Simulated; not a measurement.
# Pd6Tb2, PBE: a self-consistent calculation at fixed positions

Program: an electronic-structure code (development build), plane waves with its own PAW datasets. The cell is strained, with displaced atoms. It was generated, and needn't be a real material.

## Input

Lengths are in Å, energies in eV and positions fractional. Keys for the starting density, mixing and convergence are left out.

```yaml
crystal:
  lattice:
    - [8.158931, 0.023411, 0.125479]
    - [0.011706, 4.041592, -0.027526]
    - [0.06274, -0.027526, 4.036767]
  atoms:
    - { symbol: Pd, position: [0.002822, 0.487756, 0.483858] }
    - { symbol: Pd, position: [0.510976, 0.513276, 0.528113] }
    - { symbol: Pd, position: [0.245327, 0.003757, 0.556649] }
    - { symbol: Pd, position: [0.75976, 0.010084, 0.487137] }
    - { symbol: Pd, position: [0.246225, 0.505854, 0.011735] }
    - { symbol: Pd, position: [0.731331, 0.47043, 0.992428] }
    - { symbol: Tb, position: [0.00421, 0.041395, 0.993177] }
    - { symbol: Tb, position: [0.490796, 0.94665, 0.028996] }
kpoints:
  mp_grid: { grid: [3, 5, 5], shift: [0.5, 0.5, 0.5] }
magnetization:
  spin_polarized: false
scf:
  occupations: { method: fermi_dirac }
  lower_state_search: "off"
hamiltonian:
  pseudopotentials: { kind: paw }
  xc: pbe
basis:
  ecutwfc: 420
```

## Result

- Free energy: -61719.1848 eV per cell, -7714.8981 eV per atom (its zero depends on the PAW datasets)
- Energy extrapolated to zero smearing: -61718.3175 eV per cell
- Valence electrons: 146
- k-points at the start of the run: 38
- Spin: not polarised

Electrons near each atom are the smooth valence density's integral over a sphere (radii in Å: Pd 1.40, Tb 1.40). The spheres may overlap, only waves up to 11 Å⁻¹ are summed, and the values aren't ionic charges.

| Atom | Electrons |
|---|---|
| Pd 1 | 17.42 |
| Pd 2 | 17.44 |
| Pd 3 | 17.43 |
| Pd 4 | 17.37 |
| Pd 5 | 17.44 |
| Pd 6 | 17.41 |
| Tb 7 | 17.17 |
| Tb 8 | 17.15 |

Long-wave Fourier components of the smooth valence density, as its integral over the cell times exp(-iG·r), in electrons:

| h k l | d, Å | Re | Im |
|---|---|---|---|
| 1 0 0 | 8.156 | 0.02 | -0.74 |
| 2 0 0 | 4.078 | 0.33 | -4.61 |
| 0 1 0 | 4.041 | -0.89 | -2.19 |
| 0 0 1 | 4.035 | 0.96 | 2.49 |
| 1 0 1 | 3.662 | 1.44 | -3.37 |
| 1 1 0 | 3.630 | 6.22 | -11.2 |
| 1 -1 0 | 3.612 | -0.82 | 8.20 |
| 1 0 -1 | 3.573 | -6.12 | -1.85 |
| 2 0 1 | 2.914 | 0.47 | -4.80 |
| 2 1 0 | 2.879 | -2.19 | 9.85 |
| 0 1 -1 | 2.875 | -1.21 | -1.06 |
| 2 -1 0 | 2.862 | -0.44 | 2.97 |
| 0 1 1 | 2.836 | 0.20 | 1.01 |
| 2 0 -1 | 2.825 | -1.35 | 2.09 |

This state isn't known to be the ground state.
